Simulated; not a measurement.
# Au2Ge2Tl4, r2SCAN: a self-consistent calculation at fixed positions

Program: an electronic-structure code (development build), plane waves with its own PAW datasets. The cell is a known structure type with other elements put in, then strained and with its atoms displaced. It was generated, and needn't be a real material.

## Input

Lengths are in Å, energies in eV and positions fractional. Keys for the starting density, mixing and convergence are left out.

```yaml
crystal:
  lattice:
    - [4.454152, 0.089621, 0.021697]
    - [2.118967, -5.034295, 0.010482]
    - [-0.039435, -0.000553, -7.742509]
  atoms:
    - { symbol: Au, position: [0.314935, 0.529, 0.741772] }
    - { symbol: Au, position: [0.758925, 0.537767, 0.285807] }
    - { symbol: Ge, position: [0.491992, 0.850816, 0.761875] }
    - { symbol: Ge, position: [0.463154, 0.125433, 0.204984] }
    - { symbol: Tl, position: [0.120469, 0.755181, 0.451998] }
    - { symbol: Tl, position: [0.810843, 0.308107, 0.952089] }
    - { symbol: Tl, position: [0.891687, 0.285931, 0.533239] }
    - { symbol: Tl, position: [0.12333, 0.702417, 0.082803] }
kpoints:
  mp_grid: { grid: [4, 4, 3], shift: [0.0, 0.5, 0.5] }
magnetization:
  spin_polarized: false
scf:
  occupations: { method: fermi_dirac }
  lower_state_search: "off"
hamiltonian:
  pseudopotentials: { kind: paw }
  xc: r2scan
basis:
  ecutwfc: 500
```

## Result

- Free energy: -80761.1908 eV per cell, -10095.1489 eV per atom (its zero depends on the PAW datasets)
- Energy extrapolated to zero smearing: -80761.1322 eV per cell
- Valence electrons: 118
- k-points at the start of the run: 24
- Spin: not polarised

Electrons near each atom are the smooth valence density's integral over a sphere (radii in Å: Au 1.40, Ge 1.40, Tl 1.40). The spheres may overlap, only waves up to 11 Å⁻¹ are summed, and the values aren't ionic charges.

| Atom | Electrons |
|---|---|
| Au 1 | 18.24 |
| Au 2 | 18.27 |
| Ge 3 | 13.02 |
| Ge 4 | 12.62 |
| Tl 5 | 11.56 |
| Tl 6 | 11.40 |
| Tl 7 | 11.61 |
| Tl 8 | 11.45 |

Long-wave Fourier components of the smooth valence density, as its integral over the cell times exp(-iG·r), in electrons:

| h k l | d, Å | Re | Im |
|---|---|---|---|
| 0 0 1 | 7.742 | -1.49 | -2.48 |
| 0 1 0 | 5.076 | -24.0 | 8.20 |
| 0 1 -1 | 4.245 | 7.48 | -1.48 |
| 0 1 1 | 4.245 | -1.64 | -4.66 |
| 1 0 0 | 4.140 | -3.54 | -0.39 |
| 1 1 0 | 4.016 | 9.16 | -5.10 |
| 0 0 2 | 3.871 | -20.0 | -0.70 |
| 1 0 -1 | 3.665 | -23.5 | 8.83 |
| 1 0 1 | 3.637 | 8.34 | -9.70 |
| 1 1 -1 | 3.578 | -1.49 | -7.11 |
| 1 1 1 | 3.552 | -3.56 | 18.8 |
| 0 1 -2 | 3.078 | 9.42 | -3.61 |
| 0 1 2 | 3.078 | 3.19 | -14.7 |
| 1 0 -2 | 2.841 | 43.7 | 2.92 |

This state isn't known to be the ground state.
